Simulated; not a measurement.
# Sc3SnSi, a composed functional: a self-consistent calculation at fixed positions

Program: an electronic-structure code (development build), plane waves with its own PAW datasets. The cell is a known structure type with other elements put in, then strained and with its atoms displaced. It was generated, and needn't be a real material.

## Input

Lengths are in Å, energies in eV and positions fractional. Keys for the starting density, mixing and convergence are left out.

```yaml
crystal:
  lattice:
    - [4.674047, -0.003863, 0.008259]
    - [-0.003863, 4.573693, -0.044253]
    - [0.008259, -0.044253, 4.788655]
  atoms:
    - { symbol: Sc, position: [0.015221, 0.496718, 0.501873] }
    - { symbol: Sc, position: [0.495291, 0.0009, 0.51808] }
    - { symbol: Sc, position: [0.504151, 0.502714, 0.012248] }
    - { symbol: Sn, position: [0.98424, 0.992919, 0.00488] }
    - { symbol: Si, position: [0.497954, 0.497431, 0.50384] }
kpoints:
  mp_grid: { grid: [4, 4, 4], shift: [0.5, 0.5, 0.5] }
magnetization:
  spin_polarized: false
scf:
  occupations: { method: gaussian, width: 0.0542 }
  lower_state_search: "off"
hamiltonian:
  pseudopotentials: { kind: paw }
  xc: { exchange: r2scan, correlation: pbesol }
basis:
  ecutwfc: 500
```

## Result

- Free energy: -13122.4815 eV per cell, -2624.4963 eV per atom (its zero depends on the PAW datasets)
- Energy extrapolated to zero smearing: -13122.4790 eV per cell
- Valence electrons: 51
- k-points at the start of the run: 32
- Spin: not polarised

Electrons near each atom are the smooth valence density's integral over a sphere (radii in Å: Sc 1.40, Sn 1.40, Si 1.40). The spheres may overlap, only waves up to 11 Å⁻¹ are summed, and the values aren't ionic charges.

| Atom | Electrons |
|---|---|
| Sc 1 | 9.80 |
| Sc 2 | 9.86 |
| Sc 3 | 9.71 |
| Sn 4 | 12.29 |
| Si 5 | 4.44 |

Long-wave Fourier components of the smooth valence density, as its integral over the cell times exp(-iG·r), in electrons:

| h k l | d, Å | Re | Im |
|---|---|---|---|
| 0 0 1 | 4.788 | -0.15 | 0.14 |
| 1 0 0 | 4.674 | -0.22 | 0.20 |
| 0 1 0 | 4.573 | -0.10 | 0.36 |
| 1 0 1 | 3.350 | 3.84 | 1.49 |
| 1 0 -1 | 3.339 | 3.67 | 2.45 |
| 0 1 -1 | 3.339 | 3.80 | -0.19 |
| 0 1 1 | 3.276 | 3.76 | 1.62 |
| 1 -1 0 | 3.271 | 3.69 | 0.98 |
| 1 1 0 | 3.266 | 3.57 | 1.38 |
| 1 -1 1 | 2.721 | 23.9 | -1.51 |
| 1 1 -1 | 2.712 | 23.7 | 1.85 |
| 1 1 1 | 2.684 | 23.5 | -0.89 |
| 1 -1 -1 | 2.681 | 23.5 | 1.24 |
| 0 0 2 | 2.394 | 21.9 | -2.43 |

This state isn't known to be the ground state.
